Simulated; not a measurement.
# Se4Br4, LDA: a self-consistent calculation at fixed positions

Program: an electronic-structure code (development build), plane waves with its own PAW datasets. The cell is a crystal's, with a point defect. It was generated, and needn't be a real material.

## Input

Lengths are in Å, energies in eV and positions fractional. Keys for the starting density, mixing and convergence are left out.

```yaml
crystal:
  lattice:
    - [-14.135846, -0.016421, 0.064719]
    - [-0.016147, -3.365336, 2.660417]
    - [-0.008275, 3.37925, 2.678091]
  atoms:
    - { symbol: Se, position: [0.824057, 0.934156, 0.114585] }
    - { symbol: Br, position: [0.173744, 0.0783, 0.926829] }
    - { symbol: Br, position: [0.658586, 0.441953, 0.579312] }
    - { symbol: Br, position: [0.347445, 0.596129, 0.438305] }
    - { symbol: Br, position: [0.955004, 0.17106, 0.39427] }
    - { symbol: Se, position: [0.048032, 0.447394, 0.200813] }
    - { symbol: Se, position: [0.551837, 0.646889, 0.937118] }
    - { symbol: Se, position: [0.438659, 0.945881, 0.718209] }
kpoints:
  mp_grid: { grid: [2, 4, 4], shift: [0.0, 0.0, 0.0] }
magnetization:
  spin_polarized: false
scf:
  occupations: { method: methfessel_paxton, width: 0.0191 }
  lower_state_search: "off"
hamiltonian:
  pseudopotentials: { kind: paw }
  xc: lda
basis:
  ecutwfc: 420
```

## Result

- Free energy: -32305.1021 eV per cell, -4038.1378 eV per atom (its zero depends on the PAW datasets)
- Energy extrapolated to zero smearing: -32305.1021 eV per cell
- Valence electrons: 92
- k-points at the start of the run: 20
- Spin: not polarised

Electrons near each atom are the smooth valence density's integral over a sphere (radii in Å: Se 1.40, Br 1.40). The spheres may overlap, only waves up to 11 Å⁻¹ are summed, and the values aren't ionic charges.

| Atom | Electrons |
|---|---|
| Se 1 | 14.82 |
| Br 2 | 5.95 |
| Br 3 | 6.14 |
| Br 4 | 6.21 |
| Br 5 | 6.38 |
| Se 6 | 15.14 |
| Se 7 | 15.09 |
| Se 8 | 15.15 |

Long-wave Fourier components of the smooth valence density, as its integral over the cell times exp(-iG·r), in electrons:

| h k l | d, Å | Re | Im |
|---|---|---|---|
| 1 0 0 | 14.135 | -5.38 | 4.54 |
| 2 0 0 | 7.068 | 22.5 | 3.29 |
| 3 0 0 | 4.712 | -10.3 | -10.3 |
| 0 0 1 | 4.197 | 15.5 | -3.37 |
| 0 1 0 | 4.175 | 2.30 | 10.6 |
| 1 0 1 | 4.029 | 8.48 | -25.0 |
| 1 0 -1 | 4.017 | -4.23 | 40.6 |
| 1 1 0 | 4.014 | -7.30 | -16.0 |
| 1 -1 0 | 3.995 | 2.56 | 23.6 |
| 2 0 1 | 3.618 | 2.99 | -3.09 |
| 2 1 0 | 3.608 | -17.6 | 28.4 |
| 2 0 -1 | 3.599 | 2.93 | -11.8 |
| 2 -1 0 | 3.581 | -5.48 | 23.2 |
| 4 0 0 | 3.534 | -0.74 | -15.1 |

This state isn't known to be the ground state.
